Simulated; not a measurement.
# Pd2O2, r2SCAN +U: a self-consistent calculation at fixed positions

Program: an electronic-structure code (development build), plane waves with its own PAW datasets. The cell is a known structure type with other elements put in, at an estimated volume. It was generated, and needn't be a real material.

## Input

Lengths are in Å, energies in eV and positions fractional. Keys for the starting density, mixing and convergence are left out.

```yaml
crystal:
  lattice:
    - [4.5017143, 2.25085715, 2.25085715]
    - [2.25085715, 4.5017143, 2.25085715]
    - [2.25085715, 2.25085715, 4.5017143]
  atoms:
    - { symbol: Pd, position: [0.0, 0.0, 0.0], spin: 2.0 }
    - { symbol: Pd, position: [0.5, 0.5, 0.5], spin: 2.0 }
    - { symbol: O, position: [0.25, 0.25, 0.25] }
    - { symbol: O, position: [0.75, 0.75, 0.75] }
kpoints:
  mp_grid: { grid: [7, 7, 7], shift: [0.5, 0.5, 0.5] }
magnetization:
  spin_polarized: true
scf:
  occupations: { method: fermi_dirac, width: 0.0173 }
hamiltonian:
  pseudopotentials: { kind: paw }
  xc: r2scan
  hubbard:
    projectors: all-electron-ortho-atomic
    sites: [{ species: Pd, l: d, u_eff: 3.66 }]
basis:
  ecutwfc: 500
```

## Result

- Free energy: -15102.0069 eV per cell, -3775.5017 eV per atom (its zero depends on the PAW datasets)
- Energy extrapolated to zero smearing: -15102.0069 eV per cell
- Valence electrons: 48
- k-points at the start of the run: 172 (the crystal's symmetry wasn't imposed)
- Spin: collinear
- Total spin moment of the cell: about 0.0 μB

Electrons near each atom are the smooth valence density's integral over a sphere (radii in Å: Pd 1.40, O 0.95). The spheres may overlap, only waves up to 11 Å⁻¹ are summed, and the values aren't ionic charges. The spin moments are the program's own, from other spheres that don't overlap.

| Atom | Electrons | Spin moment, μB |
|---|---|---|
| Pd 1 | 17.07 | 1.22 |
| Pd 2 | 17.07 | -1.22 |
| O 3 | 5.64 | 0.00 |
| O 4 | 5.64 | 0.00 |

Long-wave Fourier components of the smooth valence density, as the integral over the cell of the density times exp(-iG·r), in electrons:

| h k l | d, Å | Re | Im |
|---|---|---|---|
| 0 1 1 | 2.599 | 12.4 | 0.00 |
| 1 0 1 | 2.599 | 12.4 | 0.00 |
| 1 1 0 | 2.599 | 12.4 | 0.00 |
| 2 2 2 | 2.599 | 12.4 | 0.00 |
| 1 1 2 | 2.251 | 24.4 | 0.00 |
| 1 2 1 | 2.251 | 24.4 | 0.00 |
| 2 1 1 | 2.251 | 24.4 | 0.00 |
| 0 1 -1 | 1.592 | 13.9 | 0.00 |
| 1 0 -1 | 1.592 | 13.9 | 0.00 |
| 1 -1 0 | 1.592 | 13.9 | 0.00 |
| 2 3 3 | 1.592 | 13.9 | 0.00 |
| 3 2 3 | 1.592 | 13.9 | 0.00 |
| 3 3 2 | 1.592 | 13.9 | 0.00 |
| 0 0 2 | 1.357 | 3.62 | 0.00 |

This state isn't known to be the ground state.
